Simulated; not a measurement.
# CoZn3Li4, a composed functional: a self-consistent calculation at fixed positions

Program: an electronic-structure code (development build), plane waves with its own PAW datasets. The cell is a crystal's, with a point defect. It was generated, and needn't be a real material.

## Input

Lengths are in Å, energies in eV and positions fractional. Keys for the starting density, mixing and convergence are left out.

```yaml
crystal:
  lattice:
    - [-3.091086, -0.004808, 3.101381]
    - [3.080443, -0.002033, 3.090737]
    - [0.002775, 6.209655, -0.006841]
  atoms:
    - { symbol: Co, position: [0.003521, 0.003295, 0.497875] }
    - { symbol: Zn, position: [0.495294, 0.500799, 0.006713] }
    - { symbol: Zn, position: [0.981534, 0.529936, 0.742593] }
    - { symbol: Zn, position: [0.488876, 0.000465, 0.255919] }
    - { symbol: Li, position: [0.004549, 0.994685, 0.993278] }
    - { symbol: Li, position: [0.497644, 0.495207, 0.494657] }
    - { symbol: Li, position: [0.001371, 0.500892, 0.250842] }
    - { symbol: Li, position: [0.506407, 0.999649, 0.747435] }
kpoints:
  mp_grid: { grid: [4, 4, 3], shift: [0.5, 0.0, 0.0] }
magnetization:
  spin_polarized: false
scf:
  occupations: { method: fermi_dirac }
  lower_state_search: "off"
hamiltonian:
  pseudopotentials: { kind: paw }
  xc: { exchange: r2scan, correlation: pbe }
basis:
  ecutwfc: 500
```

## Result

- Free energy: -15925.9551 eV per cell, -1990.7444 eV per atom (its zero depends on the PAW datasets)
- Energy extrapolated to zero smearing: -15925.8755 eV per cell
- Valence electrons: 65
- k-points at the start of the run: 24
- Spin: not polarised

Electrons near each atom are the smooth valence density's integral over a sphere (radii in Å: Co 1.39, Zn 1.40, Li 1.40). The spheres may overlap, only waves up to 11 Å⁻¹ are summed, and the values aren't ionic charges.

| Atom | Electrons |
|---|---|
| Co 1 | 16.31 |
| Zn 2 | 11.20 |
| Zn 3 | 11.22 |
| Zn 4 | 11.23 |
| Li 5 | 2.74 |
| Li 6 | 2.76 |
| Li 7 | 2.74 |
| Li 8 | 2.71 |

Long-wave Fourier components of the smooth valence density, as its integral over the cell times exp(-iG·r), in electrons:

| h k l | d, Å | Re | Im |
|---|---|---|---|
| 0 0 1 | 6.210 | -5.89 | -0.66 |
| 1 0 0 | 4.379 | 4.68 | -0.19 |
| 0 1 0 | 4.364 | 4.89 | 1.62 |
| 1 0 -1 | 3.582 | -17.0 | -14.7 |
| 1 0 1 | 3.575 | -20.7 | 14.6 |
| 0 1 -1 | 3.572 | -17.0 | 14.2 |
| 0 1 1 | 3.569 | -20.5 | -13.5 |
| 0 0 2 | 3.105 | 4.23 | -0.29 |
| 1 1 0 | 3.096 | 4.24 | -0.09 |
| 1 -1 0 | 3.086 | 4.62 | -3.00 |
| 1 1 -1 | 2.773 | -2.12 | 1.11 |
| 1 1 1 | 2.768 | -4.42 | 0.15 |
| 1 -1 -1 | 2.764 | -5.08 | 0.48 |
| 1 -1 1 | 2.762 | -1.53 | 0.22 |

This state isn't known to be the ground state.
